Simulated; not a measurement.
# Bi2O4Br2Sr2, PBEsol: a self-consistent calculation at fixed positions

Program: an electronic-structure code (development build), plane waves with its own PAW datasets. The cell matches entry 1533333 of the Crystallography Open Database, at 1.015 times its volume per atom.

## Input

Lengths are in Å, energies in eV and positions fractional. Keys for the starting density, mixing and convergence are left out.

```yaml
crystal:
  lattice:
    - [5.795864, 0.0, 0.0]
    - [2.897932, -6.443723, 0.0]
    - [0.0, 0.0, -5.673668]
  atoms:
    - { symbol: Bi, position: [0.0796, 0.8408, 0.75] }
    - { symbol: Bi, position: [0.9204, 0.1592, 0.25] }
    - { symbol: O, position: [0.247, 0.0, 0.0] }
    - { symbol: O, position: [0.753, 0.0, 0.5] }
    - { symbol: O, position: [0.753, 0.0, 0.0] }
    - { symbol: O, position: [0.247, 0.0, 0.5] }
    - { symbol: Br, position: [0.7456, 0.5088, 0.75] }
    - { symbol: Br, position: [0.2544, 0.4912, 0.25] }
    - { symbol: Sr, position: [0.3943, 0.2114, 0.75] }
    - { symbol: Sr, position: [0.6057, 0.7886, 0.25] }
kpoints:
  mp_grid: { grid: [4, 3, 3], shift: [0.0, 0.0, 0.0] }
magnetization:
  spin_polarized: false
scf:
  occupations: { method: gaussian, width: 0.168 }
  lower_state_search: "off"
hamiltonian:
  pseudopotentials: { kind: paw }
  xc: pbesol
basis:
  ecutwfc: 420
```

## Result

- Free energy: -39194.2351 eV per cell, -3919.4235 eV per atom (its zero depends on the PAW datasets)
- Energy extrapolated to zero smearing: -39194.2351 eV per cell
- Valence electrons: 88
- k-points at the start of the run: 14
- Spin: not polarised

Electrons near each atom are the smooth valence density's integral over a sphere (radii in Å: Bi 1.40, O 0.95, Br 1.40, Sr 1.40). The spheres may overlap, only waves up to 11 Å⁻¹ are summed, and the values aren't ionic charges.

| Atom | Electrons |
|---|---|
| Bi 1 | 12.73 |
| Bi 2 | 12.73 |
| O 3 | 5.62 |
| O 4 | 5.62 |
| O 5 | 5.62 |
| O 6 | 5.62 |
| Br 7 | 6.07 |
| Br 8 | 6.07 |
| Sr 9 | 8.10 |
| Sr 10 | 8.10 |

Long-wave Fourier components of the smooth valence density, as the integral over the cell of the density times exp(-iG·r), in electrons:

| h k l | d, Å | Re | Im |
|---|---|---|---|
| 0 1 0 | 6.444 | 28.8 | 0.00 |
| 1 0 0 | 5.286 | 8.94 | 0.00 |
| 1 1 0 | 5.286 | 8.94 | 0.00 |
| 0 1 1 | 4.258 | -5.52 | 0.00 |
| 0 1 -1 | 4.258 | 5.52 | 0.00 |
| 1 0 1 | 3.868 | 8.43 | 0.00 |
| 1 0 -1 | 3.868 | -8.43 | 0.00 |
| 1 1 1 | 3.868 | -8.43 | 0.00 |
| 1 1 -1 | 3.868 | 8.43 | 0.00 |
| 1 2 0 | 3.451 | 6.43 | 0.00 |
| 1 -1 0 | 3.451 | 6.43 | 0.00 |
| 0 2 0 | 3.222 | 9.25 | 0.00 |
| 1 2 1 | 2.949 | -29.3 | 0.00 |
| 1 2 -1 | 2.949 | 29.3 | 0.00 |

This state isn't known to be the ground state.
